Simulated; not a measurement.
# KH2, a composed functional: a self-consistent calculation at fixed positions

Program: an electronic-structure code (development build), plane waves with its own PAW datasets. The cell is a crystal's, with a point defect. It was generated, and needn't be a real material.

## Input

Lengths are in Å, energies in eV and positions fractional. Keys for the starting density, mixing and convergence are left out.

```yaml
crystal:
  lattice:
    - [-2.875921, 5.743702, 2.878332]
    - [2.87527, 0.005517, 2.866647]
    - [2.886001, 2.879498, -0.005214]
  atoms:
    - { symbol: K, position: [0.995817, 0.028443, 0.89234] }
    - { symbol: H, position: [0.231083, 0.693656, 0.512182] }
    - { symbol: H, position: [0.765521, 0.194639, 0.511841] }
kpoints:
  mp_grid: { grid: [2, 3, 3], shift: [0, 0, 0] }
magnetization:
  spin_polarized: false
scf:
  occupations: { method: gaussian, width: 0.0346 }
hamiltonian:
  pseudopotentials: { kind: paw }
  xc:
    exchange: pbe
    correlation: pbe
    exx: { coeff: 0.22, omega: 0.303 }
basis:
  ecutwfc: 420
```

## Result

The hybrid ran on the mesh above. Its free energy and density were then corrected to a 3×5×5 mesh, by adding the change that a PBE run showed between the two meshes.

- Free energy: -1567.1684 eV per cell, -522.3895 eV per atom (its zero depends on the PAW datasets)
- Valence electrons: 11
- k-points at the start of the run: 10
- Spin: not polarised

Electrons near each atom are the smooth valence density's integral over a sphere (radii in Å: K 1.40, H 0.66). The spheres may overlap, only waves up to 11 Å⁻¹ are summed, and the values aren't ionic charges.

| Atom | Electrons |
|---|---|
| K 1 | 7.83 |
| H 2 | 0.51 |
| H 3 | 0.52 |

Long-wave Fourier components of the smooth valence density, as its integral over the cell times exp(-iG·r), in electrons:

| h k l | d, Å | Re | Im |
|---|---|---|---|
| 1 0 0 | 6.642 | 7.77 | 0.20 |
| 0 1 1 | 3.473 | 4.98 | 2.71 |
| 1 0 1 | 3.471 | 4.15 | 3.66 |
| 0 1 0 | 3.460 | 5.56 | -1.01 |
| 0 0 1 | 3.329 | 2.77 | 3.56 |
| 2 0 0 | 3.321 | 4.07 | 0.26 |
| 1 1 1 | 3.321 | 3.30 | 2.32 |
| 1 -1 0 | 3.312 | 3.95 | 1.62 |
| 1 -1 -1 | 2.881 | 5.63 | -2.56 |
| 2 0 1 | 2.874 | 4.93 | 3.17 |
| 1 1 0 | 2.872 | 6.05 | -0.27 |
| 1 0 -1 | 2.646 | 3.36 | -2.73 |
| 2 1 1 | 2.637 | 3.48 | 2.22 |
| 2 -1 0 | 2.634 | 4.02 | 1.12 |

This state isn't known to be the ground state.
